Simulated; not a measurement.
# Pb2Sb2O4Cl2, a composed functional: a self-consistent calculation at fixed positions

Program: an electronic-structure code (development build), plane waves with its own PAW datasets. The cell is a slab in vacuum. It was generated, and needn't be a real material.

## Input

Lengths are in Å, energies in eV and positions fractional. Keys for the starting density, mixing and convergence are left out.

```yaml
crystal:
  lattice:
    - [8.703683, 0.0, 0.0]
    - [1.8428, -5.331802, 0.0]
    - [0.0, 0.0, 20.516277]
  atoms:
    - { symbol: Pb, position: [0.398359, 0.299749, 0.47515394] }
    - { symbol: Pb, position: [0.895949, 0.53717, 0.47491805] }
    - { symbol: Sb, position: [0.170376, 0.896382, 0.56125693] }
    - { symbol: Sb, position: [0.559947, 0.698843, 0.58569481] }
    - { symbol: O, position: [0.356655, 0.015465, 0.57267128] }
    - { symbol: O, position: [0.162858, 0.698553, 0.46928483] }
    - { symbol: O, position: [0.389323, 0.572497, 0.57201686] }
    - { symbol: O, position: [0.136345, 0.140501, 0.47185939] }
    - { symbol: Cl, position: [0.539042, 0.727012, 0.41430519] }
    - { symbol: Cl, position: [0.733954, 0.128091, 0.52250234] }
kpoints:
  mp_grid: { grid: [3, 4, 1], shift: [0.0, 0.5, 0.0] }
magnetization:
  spin_polarized: false
scf:
  occupations: { method: gaussian, width: 0.0183 }
  lower_state_search: "off"
hamiltonian:
  pseudopotentials: { kind: paw }
  xc: { exchange: rpw86, correlation: none }
efield:
  axis: 3
  dipole_correction: true
  amplitude: 0.293
basis:
  ecutwfc: 420
```

## Result

- Free energy: -41042.6907 eV per cell, -4104.2691 eV per atom (its zero depends on the PAW datasets)
- Energy extrapolated to zero smearing: -41042.6907 eV per cell
- Valence electrons: 96
- k-points at the start of the run: 6
- Spin: not polarised

Electrons near each atom are the smooth valence density's integral over a sphere (radii in Å: Pb 1.40, Sb 1.40, O 0.95, Cl 1.28). The spheres may overlap, only waves up to 11 Å⁻¹ are summed, and the values aren't ionic charges.

| Atom | Electrons |
|---|---|
| Pb 1 | 11.74 |
| Pb 2 | 11.69 |
| Sb 3 | 13.11 |
| Sb 4 | 13.21 |
| O 5 | 5.70 |
| O 6 | 5.45 |
| O 7 | 5.75 |
| O 8 | 5.44 |
| Cl 9 | 6.10 |
| Cl 10 | 6.16 |

Long-wave Fourier components of the smooth valence density, as its integral over the cell times exp(-iG·r), in electrons:

| h k l | d, Å | Re | Im |
|---|---|---|---|
| 0 0 1 | 20.516 | -88.7 | 9.08 |
| 0 0 2 | 10.258 | 69.2 | -14.9 |
| 1 0 0 | 8.226 | -14.4 | -16.7 |
| 1 0 1 | 7.635 | 15.0 | 10.1 |
| 1 0 -1 | 7.635 | 7.58 | 21.3 |
| 0 0 3 | 6.839 | -43.4 | 15.5 |
| 1 0 2 | 6.418 | -9.67 | -3.04 |
| 1 0 -2 | 6.418 | 3.09 | -22.5 |
| 1 1 0 | 5.341 | 4.34 | -16.2 |
| 0 1 0 | 5.332 | -2.51 | 15.3 |
| 1 0 3 | 5.259 | 0.78 | -3.11 |
| 1 0 -3 | 5.259 | -13.8 | 20.0 |
| 1 1 1 | 5.168 | 2.62 | 19.8 |
| 1 1 -1 | 5.168 | -9.84 | 6.36 |

This state isn't known to be the ground state.
